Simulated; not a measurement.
# Ca2Ba2Ge2, r2SCAN with spin-orbit coupling: a self-consistent calculation at fixed positions

Program: an electronic-structure code (development build), plane waves with its own PAW datasets. The cell is a known structure type with other elements put in, at an estimated volume. It was generated, and needn't be a real material.

## Input

Lengths are in Å, energies in eV and positions fractional. Keys for the starting density, mixing and convergence are left out.

```yaml
crystal:
  lattice:
    - [4.8176, 0.0, 0.0]
    - [0.0, 4.8176, 0.0]
    - [0.0, 0.0, 8.478977]
  atoms:
    - { symbol: Ca, position: [0.0, 0.0, 0.0] }
    - { symbol: Ca, position: [0.5, 0.5, 0.0] }
    - { symbol: Ba, position: [0.5, 0.0, 0.668] }
    - { symbol: Ba, position: [0.0, 0.5, 0.332] }
    - { symbol: Ge, position: [0.5, 0.0, 0.1905] }
    - { symbol: Ge, position: [0.0, 0.5, 0.8095] }
kpoints:
  mp_grid: { grid: [4, 4, 2], shift: [0.5, 0.5, 0.5] }
magnetization:
  noncollinear: true
  spin_orbit: true
scf:
  occupations: { method: fermi_dirac }
hamiltonian:
  pseudopotentials: { kind: paw_fr }
  xc: r2scan
basis:
  ecutwfc: 500
```

## Result

- Free energy: -24148.2548 eV per cell, -4024.7091 eV per atom (its zero depends on the PAW datasets)
- Energy extrapolated to zero smearing: -24148.2515 eV per cell
- Valence electrons: 68
- k-points at the start of the run: 3
- Spin: spinor wavefunctions, with every site's spin moment under 0.01 μB

Electrons near each atom are the smooth valence density's integral over a sphere (radii in Å: Ca 1.40, Ba 1.40, Ge 1.40). The spheres may overlap, only waves up to 11 Å⁻¹ are summed, and the values aren't ionic charges.

| Atom | Electrons |
|---|---|
| Ca 1 | 8.56 |
| Ca 2 | 8.56 |
| Ba 3 | 7.36 |
| Ba 4 | 7.36 |
| Ge 5 | 13.01 |
| Ge 6 | 13.01 |

Long-wave Fourier components of the smooth valence density, as the integral over the cell of the density times exp(-iG·r), in electrons:

| h k l | d, Å | Re | Im |
|---|---|---|---|
| 0 0 1 | 8.479 | 19.7 | 0.00 |
| 0 0 2 | 4.239 | -8.77 | 0.00 |
| 0 1 1 | 4.189 | 0.00 | -12.2 |
| 0 1 -1 | 4.189 | 0.00 | 12.2 |
| 1 0 1 | 4.189 | 0.00 | 12.2 |
| 1 0 -1 | 4.189 | 0.00 | -12.2 |
| 1 1 0 | 3.407 | -16.9 | 0.00 |
| 1 -1 0 | 3.407 | -16.9 | 0.00 |
| 0 1 2 | 3.183 | 0.00 | -20.2 |
| 0 1 -2 | 3.183 | 0.00 | 20.2 |
| 1 0 2 | 3.183 | 0.00 | 20.2 |
| 1 0 -2 | 3.183 | 0.00 | -20.2 |
| 1 1 1 | 3.161 | 8.13 | 0.00 |
| 1 1 -1 | 3.161 | 8.13 | 0.00 |

This state isn't known to be the ground state.
